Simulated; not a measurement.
# As2Al2Ge2, a composed functional: a self-consistent calculation at fixed positions

Program: an electronic-structure code (development build), plane waves with its own PAW datasets. The cell is a known structure type with other elements put in, then strained and with its atoms displaced. It was generated, and needn't be a real material.

## Input

Lengths are in Å, energies in eV and positions fractional. Keys for the starting density, mixing and convergence are left out.

```yaml
crystal:
  lattice:
    - [4.190858, 0.056394, 0.094601]
    - [0.056394, 4.101272, 0.049317]
    - [0.1434, 0.074757, 6.206324]
  atoms:
    - { symbol: As, position: [0.040327, 0.946151, 8.6e-05] }
    - { symbol: As, position: [0.446244, 0.445319, 0.000546] }
    - { symbol: Al, position: [0.46621, 0.04329, 0.742534] }
    - { symbol: Al, position: [0.017007, 0.454643, 0.267708] }
    - { symbol: Ge, position: [0.477816, 0.989045, 0.265789] }
    - { symbol: Ge, position: [0.002962, 0.514114, 0.717435] }
kpoints:
  mp_grid: { grid: [4, 5, 3], shift: [0.0, 0.0, 0.0] }
magnetization:
  spin_polarized: false
scf:
  occupations: { method: fermi_dirac, width: 0.0219 }
  lower_state_search: "off"
hamiltonian:
  pseudopotentials: { kind: paw }
  xc: { exchange: rpw86, correlation: none }
basis:
  ecutwfc: 420
```

## Result

- Free energy: -19318.5736 eV per cell, -3219.7623 eV per atom (its zero depends on the PAW datasets)
- Energy extrapolated to zero smearing: -19318.5711 eV per cell
- Valence electrons: 64
- k-points at the start of the run: 31
- Spin: not polarised

Electrons near each atom are the smooth valence density's integral over a sphere (radii in Å: As 1.40, Al 1.40, Ge 1.40). The spheres may overlap, only waves up to 11 Å⁻¹ are summed, and the values aren't ionic charges.

| Atom | Electrons |
|---|---|
| As 1 | 14.47 |
| As 2 | 14.53 |
| Al 3 | 2.33 |
| Al 4 | 2.23 |
| Ge 5 | 13.00 |
| Ge 6 | 12.94 |

Long-wave Fourier components of the smooth valence density, as its integral over the cell times exp(-iG·r), in electrons:

| h k l | d, Å | Re | Im |
|---|---|---|---|
| 0 0 1 | 6.200 | 22.7 | -0.24 |
| 1 0 0 | 4.186 | 0.41 | -9.19 |
| 0 1 0 | 4.099 | 0.05 | 0.99 |
| 1 0 1 | 3.545 | -2.09 | 12.7 |
| 0 1 1 | 3.457 | 0.96 | -19.2 |
| 1 0 -1 | 3.399 | 0.28 | -24.9 |
| 0 1 -1 | 3.384 | 1.32 | 18.4 |
| 0 0 2 | 3.100 | 0.72 | -1.97 |
| 1 1 0 | 2.968 | -2.23 | 6.15 |
| 1 -1 0 | 2.891 | -1.64 | -6.94 |
| 1 1 1 | 2.730 | 16.7 | 6.74 |
| 1 -1 1 | 2.635 | 19.8 | -4.93 |
| 1 1 -1 | 2.628 | 21.8 | 6.61 |
| 1 -1 -1 | 2.605 | 19.2 | -5.11 |

This state isn't known to be the ground state.
